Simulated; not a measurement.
# NaCu2, a composed functional: a self-consistent calculation at fixed positions

Program: an electronic-structure code (development build), plane waves with its own PAW datasets. The cell is a known structure type with other elements put in, then strained and with its atoms displaced. It was generated, and needn't be a real material.

## Input

Lengths are in Å, energies in eV and positions fractional. Keys for the starting density, mixing and convergence are left out.

```yaml
crystal:
  lattice:
    - [-2.03245, 2.080611, 2.535781]
    - [2.094652, -2.109499, 2.607816]
    - [2.010723, 2.087773, -2.558626]
  atoms:
    - { symbol: Na, position: [0.00732, 0.015169, 0.996458] }
    - { symbol: Cu, position: [0.743304, 0.258405, 0.520706] }
    - { symbol: Cu, position: [0.226302, 0.749612, 0.475855] }
kpoints:
  mp_grid: { grid: [3, 3, 4], shift: [0, 0, 0] }
magnetization:
  spin_polarized: false
scf:
  occupations: { method: fermi_dirac, width: 0.0473 }
hamiltonian:
  pseudopotentials: { kind: paw }
  xc:
    exchange: hjs_pbesol
    correlation: pbesol
    exx: { coeff: 0.299, omega: 0.188 }
basis:
  ecutwfc: 420
```

## Result

The hybrid ran on the mesh above. Its free energy and density were then corrected to a 6×6×6 mesh, by adding the change that a PBEsol run showed between the two meshes.

- Free energy: -14677.0718 eV per cell, -4892.3573 eV per atom (its zero depends on the PAW datasets)
- Valence electrons: 47
- k-points at the start of the run: 19
- Spin: not polarised

Electrons near each atom are the smooth valence density's integral over a sphere (radii in Å: Na 1.40, Cu 1.40). The spheres may overlap, only waves up to 11 Å⁻¹ are summed, and the values aren't ionic charges.

| Atom | Electrons |
|---|---|
| Na 1 | 9.00 |
| Cu 2 | 18.47 |
| Cu 3 | 18.47 |

Long-wave Fourier components of the smooth valence density, as its integral over the cell times exp(-iG·r), in electrons:

| h k l | d, Å | Re | Im |
|---|---|---|---|
| 0 1 -1 | 3.255 | 3.35 | -0.68 |
| 0 1 0 | 3.246 | 5.94 | -0.63 |
| 1 0 0 | 3.221 | 8.39 | -0.16 |
| 1 0 -1 | 3.171 | 9.35 | -0.24 |
| 1 -1 0 | 2.940 | -22.2 | -3.16 |
| 0 0 1 | 2.909 | -22.0 | -0.16 |
| 1 1 -1 | 2.571 | -20.8 | -2.61 |
| 1 -1 1 | 2.084 | 28.6 | 3.45 |
| 1 -1 -1 | 2.052 | 28.5 | 2.70 |
| 0 2 -1 | 1.960 | 27.6 | -2.48 |
| 1 1 0 | 1.936 | 27.4 | 0.84 |
| 1 1 -2 | 1.918 | 26.8 | 0.11 |
| 2 0 -1 | 1.912 | 26.9 | 3.38 |
| 1 -2 1 | 1.766 | 7.54 | 1.23 |

This state isn't known to be the ground state.
